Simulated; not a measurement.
# Na12Au6As6, r2SCAN: a self-consistent calculation at fixed positions

Program: an electronic-structure code (development build), plane waves with its own PAW datasets. The cell is a slab in vacuum. It was generated, and needn't be a real material.

## Input

Lengths are in Å, energies in eV and positions fractional. Keys for the starting density, mixing and convergence are left out.

```yaml
crystal:
  lattice:
    - [5.781297, 0.0, 0.0]
    - [1.005248, -5.741575, 0.0]
    - [0.0, 0.0, 33.0289342]
  atoms:
    - { symbol: Na, position: [0.970216, 0.684985, 0.30397761] }
    - { symbol: Na, position: [0.98999, 0.685963, 0.4716257] }
    - { symbol: Na, position: [0.958069, 0.660421, 0.64206053] }
    - { symbol: Na, position: [0.020655, 0.305059, 0.39060308] }
    - { symbol: Na, position: [0.002572, 0.30875, 0.56476223] }
    - { symbol: Na, position: [0.059708, 0.285218, 0.73537516] }
    - { symbol: Na, position: [0.678514, 0.985684, 0.39803828] }
    - { symbol: Na, position: [0.696651, 0.959839, 0.57159336] }
    - { symbol: Na, position: [0.681528, 0.960208, 0.74264989] }
    - { symbol: Na, position: [0.310762, 0.014962, 0.30994761] }
    - { symbol: Na, position: [0.327592, 0.043871, 0.48699849] }
    - { symbol: Na, position: [0.319324, 0.99749, 0.65403413] }
    - { symbol: Au, position: [0.483098, 0.527782, 0.34705973] }
    - { symbol: Au, position: [0.525476, 0.500148, 0.52720231] }
    - { symbol: Au, position: [0.51494, 0.503374, 0.69481764] }
    - { symbol: Au, position: [0.519688, 0.50177, 0.25735012] }
    - { symbol: Au, position: [0.499041, 0.499851, 0.4374112] }
    - { symbol: Au, position: [0.49775, 0.497589, 0.60573897] }
    - { symbol: As, position: [0.789668, 0.224852, 0.30146392] }
    - { symbol: As, position: [0.786205, 0.212923, 0.47219867] }
    - { symbol: As, position: [0.799943, 0.197747, 0.6441155] }
    - { symbol: As, position: [0.204052, 0.78388, 0.39376871] }
    - { symbol: As, position: [0.251199, 0.757393, 0.56306767] }
    - { symbol: As, position: [0.200165, 0.791393, 0.73412336] }
kpoints:
  mp_grid: { grid: [3, 3, 1], shift: [0.5, 0.5, 0.0] }
magnetization:
  spin_polarized: false
scf:
  occupations: { method: cold, width: 0.0657 }
  lower_state_search: "off"
hamiltonian:
  pseudopotentials: { kind: paw }
  xc: r2scan
efield:
  axis: 3
  dipole_correction: true
basis:
  ecutwfc: 500
```

## Result

- Free energy: -126040.6047 eV per cell, -5251.6919 eV per atom (its zero depends on the PAW datasets)
- Energy extrapolated to zero smearing: -126040.6029 eV per cell
- Valence electrons: 312
- k-points at the start of the run: 5
- Spin: not polarised

Electrons near each atom are the smooth valence density's integral over a sphere (radii in Å: Na 1.40, Au 1.40, As 1.40). The spheres may overlap, only waves up to 11 Å⁻¹ are summed, and the values aren't ionic charges.

| Atom | Electrons |
|---|---|
| Na 1 | 8.20 |
| Na 2 | 8.23 |
| Na 3 | 8.24 |
| Na 4 | 8.23 |
| Na 5 | 8.25 |
| Na 6 | 8.20 |
| Na 7 | 8.24 |
| Na 8 | 8.26 |
| Na 9 | 8.17 |
| Na 10 | 8.21 |
| Na 11 | 8.22 |
| Na 12 | 8.24 |
| Au 13 | 17.83 |
| Au 14 | 18.01 |
| Au 15 | 17.77 |
| Au 16 | 17.74 |
| Au 17 | 17.91 |
| Au 18 | 18.03 |
| As 19 | 13.96 |
| As 20 | 14.12 |
| As 21 | 14.04 |
| As 22 | 14.09 |
| As 23 | 14.39 |
| As 24 | 13.94 |

Long-wave Fourier components of the smooth valence density, as its integral over the cell times exp(-iG·r), in electrons:

| h k l | d, Å | Re | Im |
|---|---|---|---|
| 0 0 1 | 33.029 | -191 | 6.95 |
| 0 0 2 | 16.515 | -9.26 | -2.81 |
| 0 0 3 | 11.010 | 59.5 | -2.30 |
| 0 0 4 | 8.257 | 9.18 | -2.48 |
| 0 0 5 | 6.606 | -26.2 | 5.35 |
| 0 1 0 | 5.742 | -53.4 | 4.32 |
| 1 0 0 | 5.695 | -52.9 | 4.08 |
| 0 1 1 | 5.657 | 26.3 | 13.1 |
| 0 1 -1 | 5.657 | 40.6 | -15.5 |
| 1 0 1 | 5.612 | 40.4 | 6.40 |
| 1 0 -1 | 5.612 | 24.6 | -12.9 |
| 0 0 6 | 5.505 | -23.3 | 6.17 |
| 0 1 2 | 5.423 | -1.77 | 2.24 |
| 0 1 -2 | 5.423 | 0.87 | -6.00 |

This state isn't known to be the ground state.
